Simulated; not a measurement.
# NaYbS2, a composed functional: a self-consistent calculation at fixed positions

Program: an electronic-structure code (development build), plane waves with its own PAW datasets. The cell is a known structure type with other elements put in, at an estimated volume. It was generated, and needn't be a real material.

## Input

Lengths are in Å, energies in eV and positions fractional. Keys for the starting density, mixing and convergence are left out.

```yaml
crystal:
  lattice:
    - [1.953259, 3.383142, 0.0]
    - [-1.953259, 3.383142, 0.0]
    - [0.0, -2.255425, 6.667504]
  atoms:
    - { symbol: Na, position: [0.0, 0.0, 0.0] }
    - { symbol: Yb, position: [0.5, 0.5, 0.5] }
    - { symbol: S, position: [0.24238, 0.24238, 0.72714] }
    - { symbol: S, position: [0.75762, 0.75762, 0.27286] }
kpoints:
  mp_grid: { grid: [3, 3, 2], shift: [0, 0, 0] }
magnetization:
  spin_polarized: false
scf:
  occupations: { method: fermi_dirac }
hamiltonian:
  pseudopotentials: { kind: paw }
  xc: { exchange: pbe, correlation: pbe, exx: { coeff: 0.203 } }
basis:
  ecutwfc: 420
```

## Result

The hybrid ran on the mesh above. Its free energy and density were then corrected to a 5×5×3 mesh, by adding the change that a PBE run showed between the two meshes.

- Free energy: -17089.9872 eV per cell, -4272.4968 eV per atom (its zero depends on the PAW datasets)
- Valence electrons: 45
- k-points at the start of the run: 8
- Spin: not polarised

Electrons near each atom are the smooth valence density's integral over a sphere (radii in Å: Na 1.40, Yb 1.40, S 1.32). The spheres may overlap, only waves up to 11 Å⁻¹ are summed, and the values aren't ionic charges.

| Atom | Electrons |
|---|---|
| Na 1 | 8.26 |
| Yb 2 | 22.06 |
| S 3 | 5.37 |
| S 4 | 5.37 |

Long-wave Fourier components of the smooth valence density, as the integral over the cell of the density times exp(-iG·r), in electrons:

| h k l | d, Å | Re | Im |
|---|---|---|---|
| 0 0 1 | 6.668 | -15.0 | 0.00 |
| 0 1 0 | 3.336 | -10.1 | 0.00 |
| 1 1 -1 | 3.336 | -10.1 | 0.00 |
| 1 0 0 | 3.336 | -10.1 | 0.00 |
| 0 0 2 | 3.334 | 18.3 | 0.00 |
| 0 1 -1 | 3.205 | 17.9 | 0.00 |
| 1 1 0 | 3.205 | 17.9 | 0.00 |
| 1 0 -1 | 3.205 | 17.9 | 0.00 |
| 0 1 1 | 2.802 | 26.8 | 0.00 |
| 1 0 1 | 2.802 | 26.8 | 0.00 |
| 1 1 -2 | 2.802 | 26.8 | 0.00 |
| 0 1 -2 | 2.583 | -7.71 | 0.00 |
| 1 0 -2 | 2.583 | -7.71 | 0.00 |
| 1 1 1 | 2.583 | -7.70 | 0.00 |

This state isn't known to be the ground state.
